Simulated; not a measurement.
# Sb4Se7Pt8, PBE: a self-consistent calculation at fixed positions

Program: an electronic-structure code (development build), plane waves with its own PAW datasets. The cell is a crystal's, with a point defect. It was generated, and needn't be a real material.

## Input

Lengths are in Å, energies in eV and positions fractional. Keys for the starting density, mixing and convergence are left out.

```yaml
crystal:
  lattice:
    - [5.657962, 3.392215, 0.110013]
    - [-1.801444, 3.245781, -0.027945]
    - [4.00601, 0.103486, 15.069133]
  atoms:
    - { symbol: Sb, position: [0.08889, 0.62641, 0.256874] }
    - { symbol: Sb, position: [0.550516, 0.127305, 0.267658] }
    - { symbol: Sb, position: [0.481676, 0.911975, 0.758195] }
    - { symbol: Sb, position: [0.98278, 0.386301, 0.731384] }
    - { symbol: Se, position: [0.371216, 0.325024, 0.60376] }
    - { symbol: Se, position: [0.848446, 0.80498, 0.571989] }
    - { symbol: Se, position: [0.312692, 0.063303, 0.084918] }
    - { symbol: Se, position: [0.756849, 0.597513, 0.088498] }
    - { symbol: Se, position: [0.241047, 0.419303, 0.919019] }
    - { symbol: Se, position: [0.735749, 0.947826, 0.901001] }
    - { symbol: Se, position: [0.117732, 0.223813, 0.40936] }
    - { symbol: Pt, position: [0.376663, 0.522697, 0.167014] }
    - { symbol: Pt, position: [0.93156, 0.076082, 0.161033] }
    - { symbol: Pt, position: [0.182707, 0.881186, 0.677667] }
    - { symbol: Pt, position: [0.678431, 0.327916, 0.655605] }
    - { symbol: Pt, position: [0.324819, 0.708585, 0.339348] }
    - { symbol: Pt, position: [0.811507, 0.212554, 0.336427] }
    - { symbol: Pt, position: [0.044485, 0.8942, 0.827891] }
    - { symbol: Pt, position: [0.564912, 0.447849, 0.842638] }
kpoints:
  mp_grid: { grid: [3, 5, 2], shift: [0.5, 0.0, 0.0] }
magnetization:
  spin_polarized: false
scf:
  occupations: { method: fermi_dirac, width: 0.128 }
  lower_state_search: "off"
hamiltonian:
  pseudopotentials: { kind: paw }
  xc: pbe
basis:
  ecutwfc: 420
```

## Result

- Free energy: -164390.9669 eV per cell, -8652.1562 eV per atom (its zero depends on the PAW datasets)
- Energy extrapolated to zero smearing: -164390.7528 eV per cell
- Valence electrons: 316
- k-points at the start of the run: 16
- Spin: not polarised

Electrons near each atom are the smooth valence density's integral over a sphere (radii in Å: Sb 1.40, Se 1.40, Pt 1.40). The spheres may overlap, only waves up to 11 Å⁻¹ are summed, and the values aren't ionic charges.

| Atom | Electrons |
|---|---|
| Sb 1 | 14.35 |
| Sb 2 | 13.84 |
| Sb 3 | 13.76 |
| Sb 4 | 14.12 |
| Se 5 | 15.51 |
| Se 6 | 15.19 |
| Se 7 | 15.53 |
| Se 8 | 15.04 |
| Se 9 | 15.25 |
| Se 10 | 15.80 |
| Se 11 | 15.34 |
| Pt 12 | 18.09 |
| Pt 13 | 17.24 |
| Pt 14 | 18.12 |
| Pt 15 | 17.64 |
| Pt 16 | 17.81 |
| Pt 17 | 17.34 |
| Pt 18 | 17.94 |
| Pt 19 | 17.78 |

Long-wave Fourier components of the smooth valence density, as its integral over the cell times exp(-iG·r), in electrons:

| h k l | d, Å | Re | Im |
|---|---|---|---|
| 0 0 1 | 14.992 | 10.3 | 8.90 |
| 0 0 2 | 7.496 | -69.6 | -8.83 |
| 1 0 1 | 6.483 | -22.5 | -1.76 |
| 1 0 0 | 6.391 | 4.63 | -12.4 |
| 1 0 2 | 5.590 | 5.28 | 12.1 |
| 1 0 -1 | 5.418 | -0.66 | 7.65 |
| 0 0 3 | 4.997 | 6.39 | 9.14 |
| 1 0 3 | 4.513 | -17.7 | -22.3 |
| 1 0 -2 | 4.362 | -2.21 | -1.03 |
| 0 0 4 | 3.748 | -66.9 | -13.4 |
| 0 1 -1 | 3.689 | 5.67 | 8.09 |
| 0 1 0 | 3.675 | 3.38 | -15.4 |
| 1 0 4 | 3.649 | 28.4 | 13.5 |
| 1 0 -3 | 3.537 | 7.43 | 4.45 |

This state isn't known to be the ground state.
